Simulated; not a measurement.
# Ca2Ru2, a composed functional: a self-consistent calculation at fixed positions

Program: an electronic-structure code (development build), plane waves with its own PAW datasets. The cell is a known structure type with other elements put in, at an estimated volume. It was generated, and needn't be a real material.

## Input

Lengths are in Å, energies in eV and positions fractional. Keys for the starting density, mixing and convergence are left out.

```yaml
crystal:
  lattice:
    - [2.60606567, 2.60606567, 5.21213135]
    - [-2.60606567, 2.60606567, 0.0]
    - [2.60606567, 2.60606567, 0.0]
  atoms:
    - { symbol: Ca, position: [0.0, 0.0, 0.0], spin: 0.0 }
    - { symbol: Ca, position: [0.5, 0.5, 0.0], spin: 0.0 }
    - { symbol: Ru, position: [0.0, 0.5, 0.5], spin: 2.0 }
    - { symbol: Ru, position: [0.5, 0.0, 0.5], spin: 2.0 }
kpoints:
  mp_grid: { grid: [4, 5, 6], shift: [0.5, 0.5, 0.5] }
magnetization:
  spin_polarized: true
scf:
  occupations: { method: fermi_dirac }
hamiltonian:
  pseudopotentials: { kind: paw }
  xc:
    exchange: { pbe: { weight: 1.0, kappa: 0.877, mu: 0.2529 } }
    correlation: { lyp: 1.0 }
basis:
  ecutwfc: 420
```

## Result

- Free energy: -15451.2456 eV per cell, -3862.8114 eV per atom (its zero depends on the PAW datasets)
- Energy extrapolated to zero smearing: -15451.1569 eV per cell
- Valence electrons: 52
- k-points at the start of the run: 36
- Spin: collinear, with every site's spin moment under 0.01 μB

Electrons near each atom are the smooth valence density's integral over a sphere (radii in Å: Ca 1.40, Ru 1.40). The spheres may overlap, only waves up to 11 Å⁻¹ are summed, and the values aren't ionic charges.

| Atom | Electrons |
|---|---|
| Ca 1 | 9.15 |
| Ca 2 | 9.15 |
| Ru 3 | 15.25 |
| Ru 4 | 15.25 |

Long-wave Fourier components of the smooth valence density, as its integral over the cell times exp(-iG·r), in electrons:

| h k l | d, Å | Re | Im |
|---|---|---|---|
| 1 1 0 | 3.009 | -8.16 | 0.00 |
| 1 -1 0 | 3.009 | -8.16 | 0.00 |
| 2 0 1 | 3.009 | -8.16 | 0.00 |
| 0 0 1 | 3.009 | -8.16 | 0.00 |
| 2 0 0 | 2.606 | 26.9 | 0.00 |
| 1 1 1 | 2.606 | 26.9 | 0.00 |
| 1 -1 1 | 2.606 | 26.9 | 0.00 |
| 1 -1 -1 | 1.843 | 16.4 | 0.00 |
| 1 1 -1 | 1.843 | 16.4 | 0.00 |
| 3 1 1 | 1.843 | 16.4 | 0.00 |
| 3 -1 1 | 1.843 | 16.4 | 0.00 |
| 0 2 0 | 1.843 | 16.4 | 0.00 |
| 2 0 2 | 1.843 | 16.4 | 0.00 |
| 3 1 0 | 1.571 | -2.58 | 0.00 |

This state isn't known to be the ground state.
